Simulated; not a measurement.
# FeNa7F8, r2SCAN +U: a self-consistent calculation at fixed positions

Program: an electronic-structure code (development build), plane waves with its own PAW datasets. The cell is a crystal's, with a point defect. It was generated, and needn't be a real material.

## Input

Lengths are in Å, energies in eV and positions fractional. Keys for the starting density, mixing and convergence are left out.

```yaml
crystal:
  lattice:
    - [0.0, 4.65152839, 4.65152839]
    - [4.65152839, 0.0, 4.65152839]
    - [4.65152839, 4.65152839, 0.0]
  atoms:
    - { symbol: Fe, position: [0.0, 0.0, 0.0], spin: 4.0 }
    - { symbol: Na, position: [0.0, 0.0, 0.5] }
    - { symbol: Na, position: [0.0, 0.5, 0.0] }
    - { symbol: Na, position: [0.0, 0.5, 0.5] }
    - { symbol: Na, position: [0.5, 0.0, 0.0] }
    - { symbol: Na, position: [0.5, 0.0, 0.5] }
    - { symbol: Na, position: [0.5, 0.5, 0.0] }
    - { symbol: Na, position: [0.5, 0.5, 0.5] }
    - { symbol: F, position: [0.25, 0.25, 0.25] }
    - { symbol: F, position: [0.262187767, 0.262187767, 0.737812233] }
    - { symbol: F, position: [0.262187767, 0.737812233, 0.262187767] }
    - { symbol: F, position: [0.262187767, 0.737812233, 0.737812233] }
    - { symbol: F, position: [0.737812233, 0.262187767, 0.262187767] }
    - { symbol: F, position: [0.737812233, 0.262187767, 0.737812233] }
    - { symbol: F, position: [0.737812233, 0.737812233, 0.262187767] }
    - { symbol: F, position: [0.75, 0.75, 0.75] }
kpoints:
  mp_grid: { grid: [4, 4, 4], shift: [0.0, 0.0, 0.0] }
magnetization:
  spin_polarized: true
scf:
  occupations: { method: fermi_dirac }
hamiltonian:
  pseudopotentials: { kind: paw }
  xc: r2scan
  hubbard:
    projectors: all-electron-ortho-atomic
    sites: [{ species: Fe, l: d, u_eff: 5.78 }]
basis:
  ecutwfc: 500
total_charge: 1
```

## Result

- Free energy: -21408.4357 eV per cell, -1338.0272 eV per atom (its zero depends on the PAW datasets)
- Energy extrapolated to zero smearing: -21408.4357 eV per cell
- Valence electrons: 134
- k-points at the start of the run: 36 (the crystal's symmetry wasn't imposed)
- Spin: collinear
- Total spin moment of the cell: about 4.0 μB

Electrons near each atom are the smooth valence density's integral over a sphere (radii in Å: Fe 1.40, Na 1.40, F 0.96). The spheres may overlap, only waves up to 11 Å⁻¹ are summed, and the values aren't ionic charges. The spin moments are the program's own, from other spheres that don't overlap.

| Atom | Electrons | Spin moment, μB |
|---|---|---|
| Fe 1 | 14.40 | 3.75 |
| Na 2 | 8.41 | 0.00 |
| Na 3 | 8.41 | 0.00 |
| Na 4 | 8.40 | 0.00 |
| Na 5 | 8.40 | 0.00 |
| Na 6 | 8.40 | 0.00 |
| Na 7 | 8.40 | 0.00 |
| Na 8 | 8.60 | 0.00 |
| F 9 | 6.73 | 0.00 |
| F 10 | 6.71 | 0.00 |
| F 11 | 6.71 | 0.00 |
| F 12 | 6.71 | 0.01 |
| F 13 | 6.71 | 0.01 |
| F 14 | 6.71 | 0.00 |
| F 15 | 6.71 | 0.00 |
| F 16 | 6.73 | 0.00 |

Eigenvalues of the Hubbard occupation matrices (spin up; spin down):

- Fe 1 3d: 1.00 1.00 1.00 1.00 1.00; 0.01 0.01 0.03 0.04 1.00

Long-wave Fourier components of the smooth valence density, as its integral over the cell times exp(-iG·r), in electrons:

| h k l | d, Å | Re | Im |
|---|---|---|---|
| 1 1 1 | 5.371 | 2.76 | 0.00 |
| 0 0 1 | 5.371 | 2.76 | 0.00 |
| 0 1 0 | 5.371 | 2.76 | 0.00 |
| 1 0 0 | 5.371 | 2.76 | 0.00 |
| 0 1 1 | 4.652 | 5.67 | 0.00 |
| 1 0 1 | 4.652 | 5.57 | 0.00 |
| 1 1 0 | 4.652 | 5.57 | 0.00 |
| 1 1 2 | 3.289 | 5.12 | 0.00 |
| 1 2 1 | 3.289 | 5.12 | 0.00 |
| 1 -1 0 | 3.289 | 5.12 | 0.00 |
| 2 1 1 | 3.289 | 5.05 | 0.00 |
| 0 1 -1 | 3.289 | 5.05 | 0.00 |
| 1 0 -1 | 3.289 | 5.12 | 0.00 |
| 0 1 2 | 2.805 | 5.20 | 0.00 |

This state isn't known to be the ground state.
